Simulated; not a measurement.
# K2Tb2Cu2Se6, PBE: a self-consistent calculation at fixed positions

Program: an electronic-structure code (development build), plane waves with its own PAW datasets. The cell is a known structure type with other elements put in, then strained and with its atoms displaced. It was generated, and needn't be a real material.

## Input

Lengths are in Å, energies in eV and positions fractional. Keys for the starting density, mixing and convergence are left out.

```yaml
crystal:
  lattice:
    - [3.753864, -0.010621, 0.021033]
    - [1.898486, -8.137215, -0.030307]
    - [-0.055048, -0.05265, -9.934745]
  atoms:
    - { symbol: K, position: [0.781017, 0.505164, 0.747808] }
    - { symbol: K, position: [0.22837, 0.49699, 0.236302] }
    - { symbol: Tb, position: [0.023182, 0.991861, 0.010915] }
    - { symbol: Tb, position: [0.967075, 0.998308, 0.501029] }
    - { symbol: Cu, position: [0.446697, 0.073914, 0.746548] }
    - { symbol: Cu, position: [0.558091, 0.932495, 0.248357] }
    - { symbol: Se, position: [0.380684, 0.211503, 0.955096] }
    - { symbol: Se, position: [0.622953, 0.767487, 0.461283] }
    - { symbol: Se, position: [0.598388, 0.758575, 0.041227] }
    - { symbol: Se, position: [0.35474, 0.219717, 0.557145] }
    - { symbol: Se, position: [0.085961, 0.886189, 0.756257] }
    - { symbol: Se, position: [0.939955, 0.118775, 0.24658] }
kpoints:
  mp_grid: { grid: [5, 3, 2], shift: [0.0, 0.0, 0.5] }
magnetization:
  spin_polarized: false
scf:
  occupations: { method: fermi_dirac }
  lower_state_search: "off"
hamiltonian:
  pseudopotentials: { kind: paw }
  xc: pbe
basis:
  ecutwfc: 420
```

## Result

- Free energy: -69029.6187 eV per cell, -5752.4682 eV per atom (its zero depends on the PAW datasets)
- Energy extrapolated to zero smearing: -69028.9118 eV per cell
- Valence electrons: 190
- k-points at the start of the run: 15
- Spin: not polarised

Electrons near each atom are the smooth valence density's integral over a sphere (radii in Å: K 1.40, Tb 1.40, Cu 1.40, Se 1.40). The spheres may overlap, only waves up to 11 Å⁻¹ are summed, and the values aren't ionic charges.

| Atom | Electrons |
|---|---|
| K 1 | 7.80 |
| K 2 | 7.80 |
| Tb 3 | 17.25 |
| Tb 4 | 17.18 |
| Cu 5 | 18.94 |
| Cu 6 | 18.68 |
| Se 7 | 15.18 |
| Se 8 | 15.12 |
| Se 9 | 15.14 |
| Se 10 | 15.26 |
| Se 11 | 15.22 |
| Se 12 | 15.24 |

Long-wave Fourier components of the smooth valence density, as its integral over the cell times exp(-iG·r), in electrons:

| h k l | d, Å | Re | Im |
|---|---|---|---|
| 0 0 1 | 9.934 | 1.60 | 0.94 |
| 0 1 0 | 8.132 | 83.2 | 0.80 |
| 0 1 1 | 6.324 | 11.6 | 1.17 |
| 0 1 -1 | 6.261 | -11.9 | 0.58 |
| 0 0 2 | 4.967 | 1.74 | -6.39 |
| 0 1 2 | 4.258 | -3.72 | 3.03 |
| 0 1 -2 | 4.219 | 1.01 | 5.22 |
| 0 2 0 | 4.066 | 15.1 | -5.92 |
| 0 2 1 | 3.776 | 5.21 | -2.95 |
| 0 2 -1 | 3.749 | -4.43 | 1.27 |
| 1 1 0 | 3.662 | -22.0 | -4.63 |
| 1 0 0 | 3.653 | -14.7 | -2.96 |
| 1 1 -1 | 3.446 | 9.31 | -1.08 |
| 1 0 -1 | 3.443 | -20.7 | -3.53 |

This state isn't known to be the ground state.
